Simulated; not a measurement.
# Be4Sr2O4, a composed functional: a self-consistent calculation at fixed positions

Program: an electronic-structure code (development build), plane waves with its own PAW datasets. The cell is a known structure type with other elements put in, then strained and with its atoms displaced. It was generated, and needn't be a real material.

## Input

Lengths are in Å, energies in eV and positions fractional. Keys for the starting density, mixing and convergence are left out.

```yaml
crystal:
  lattice:
    - [-2.67196, 2.702001, 3.782575]
    - [2.741114, -2.765394, 3.881245]
    - [2.888226, 2.981659, -3.829766]
  atoms:
    - { symbol: Be, position: [0.875627, 0.371569, 0.247414] }
    - { symbol: Be, position: [0.376308, 0.128649, 0.502238] }
    - { symbol: Be, position: [0.124478, 0.622843, 0.754317] }
    - { symbol: Be, position: [0.617067, 0.86486, 0.49198] }
    - { symbol: Sr, position: [0.254757, 0.249106, 0.005471] }
    - { symbol: Sr, position: [0.74978, 0.748888, 0.005891] }
    - { symbol: O, position: [0.333279, 0.837516, 0.161789] }
    - { symbol: O, position: [0.830796, 0.663077, 0.493899] }
    - { symbol: O, position: [0.668999, 0.17419, 0.833033] }
    - { symbol: O, position: [0.173723, 0.342307, 0.505223] }
kpoints:
  mp_grid: { grid: [2, 2, 3], shift: [0, 0, 0] }
magnetization:
  spin_polarized: false
scf:
  occupations: { method: fermi_dirac }
hamiltonian:
  pseudopotentials: { kind: paw }
  xc: { exchange: pbesol, correlation: pbesol, exx: { coeff: 0.383 } }
basis:
  ecutwfc: 420
```

## Result

The hybrid ran on the mesh above. Its free energy and density were then corrected to a 4×4×4 mesh, by adding the change that a PBEsol run showed between the two meshes.

- Free energy: -9662.4176 eV per cell, -966.2418 eV per atom (its zero depends on the PAW datasets)
- Valence electrons: 52
- k-points at the start of the run: 8
- Spin: not polarised

Electrons near each atom are the smooth valence density's integral over a sphere (radii in Å: Be 1.31, Sr 1.40, O 0.95). The spheres may overlap, only waves up to 11 Å⁻¹ are summed, and the values aren't ionic charges.

| Atom | Electrons |
|---|---|
| Be 1 | 3.47 |
| Be 2 | 3.65 |
| Be 3 | 3.50 |
| Be 4 | 3.54 |
| Sr 5 | 8.13 |
| Sr 6 | 8.13 |
| O 7 | 5.80 |
| O 8 | 5.84 |
| O 9 | 5.79 |
| O 10 | 5.85 |

Long-wave Fourier components of the smooth valence density, as its integral over the cell times exp(-iG·r), in electrons:

| h k l | d, Å | Re | Im |
|---|---|---|---|
| 0 1 -1 | 4.597 | 0.03 | 0.19 |
| 0 1 0 | 4.572 | -0.54 | -0.10 |
| 1 0 0 | 4.520 | -0.48 | -0.06 |
| 1 0 -1 | 4.489 | -0.30 | -0.02 |
| 0 0 1 | 4.152 | 5.34 | -0.43 |
| 1 -1 0 | 3.846 | 4.57 | -0.51 |
| 1 1 -1 | 3.831 | 11.1 | -1.15 |
| 1 -1 1 | 2.835 | -0.32 | -0.71 |
| 1 1 0 | 2.817 | -13.4 | 0.08 |
| 1 1 -2 | 2.814 | -13.4 | -0.61 |
| 1 -1 -1 | 2.808 | 0.07 | 0.05 |
| 0 2 -1 | 2.749 | -13.3 | 0.15 |
| 2 0 -1 | 2.681 | -12.4 | 0.00 |
| 0 1 -2 | 2.478 | -10.8 | 0.66 |

This state isn't known to be the ground state.
